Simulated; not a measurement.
# B6Cr2Th, PBE: a self-consistent calculation at fixed positions

Program: an electronic-structure code (development build), plane waves with its own PAW datasets. The cell is strained, with displaced atoms. It was generated, and needn't be a real material.

## Input

Lengths are in Å, energies in eV and positions fractional. Keys for the starting density, mixing and convergence are left out.

```yaml
crystal:
  lattice:
    - [-1.620738, 3.377094, 4.285299]
    - [3.230606, 0.000862, -0.004784]
    - [1.622538, 3.380004, -4.286912]
  atoms:
    - { symbol: B, position: [0.534769, 0.293246, 0.921348] }
    - { symbol: B, position: [0.074026, 0.30148, 0.453794] }
    - { symbol: B, position: [0.458163, 0.67144, 0.069028] }
    - { symbol: B, position: [0.93797, 0.700625, 0.543134] }
    - { symbol: Cr, position: [0.343379, 0.839156, 0.659884] }
    - { symbol: Cr, position: [0.669999, 0.165612, 0.346631] }
    - { symbol: Th, position: [0.006239, 0.024754, 0.99112] }
    - { symbol: B, position: [0.64171, 0.494406, 0.633782] }
    - { symbol: B, position: [0.363583, 0.504805, 0.349913] }
kpoints:
  mp_grid: { grid: [4, 6, 4], shift: [0.5, 0.0, 0.0] }
magnetization:
  spin_polarized: false
scf:
  occupations: { method: fermi_dirac, width: 0.0894 }
  lower_state_search: "off"
hamiltonian:
  pseudopotentials: { kind: paw }
  xc: pbe
basis:
  ecutwfc: 420
```

## Result

- Free energy: -20929.3748 eV per cell, -2325.4861 eV per atom (its zero depends on the PAW datasets)
- Energy extrapolated to zero smearing: -20929.3198 eV per cell
- Valence electrons: 58
- k-points at the start of the run: 48
- Spin: not polarised

Electrons near each atom are the smooth valence density's integral over a sphere (radii in Å: B 1.15, Cr 1.40, Th 1.40). The spheres may overlap, only waves up to 11 Å⁻¹ are summed, and the values aren't ionic charges.

| Atom | Electrons |
|---|---|
| B 1 | 3.10 |
| B 2 | 3.13 |
| B 3 | 3.15 |
| B 4 | 3.15 |
| Cr 5 | 13.97 |
| Cr 6 | 13.93 |
| Th 7 | 8.66 |
| B 8 | 3.19 |
| B 9 | 3.20 |

Long-wave Fourier components of the smooth valence density, as the integral over the cell of the density times exp(-iG·r), in electrons:

| h k l | d, Å | Re | Im |
|---|---|---|---|
| 0 0 1 | 5.307 | -8.57 | 0.67 |
| 1 0 0 | 5.304 | -7.73 | 0.00 |
| 1 0 -1 | 4.284 | -5.17 | -0.55 |
| 1 0 1 | 3.378 | 17.9 | -1.29 |
| 1 -1 -1 | 3.026 | 9.48 | 0.55 |
| 0 1 0 | 3.020 | 8.78 | -0.88 |
| 0 1 1 | 2.915 | -12.9 | 0.44 |
| 1 -1 0 | 2.914 | -12.7 | 0.85 |
| 0 0 2 | 2.653 | -1.11 | 0.67 |
| 2 0 0 | 2.652 | -2.07 | 0.45 |
| 1 0 -2 | 2.631 | 18.5 | -0.30 |
| 2 0 -1 | 2.630 | 18.5 | -1.22 |
| 1 -1 -2 | 2.413 | 9.36 | 0.09 |
| 2 -1 -1 | 2.412 | 9.72 | -0.38 |

This state isn't known to be the ground state. Spin polarisation was switched off, and a magnetic state may lie much lower.
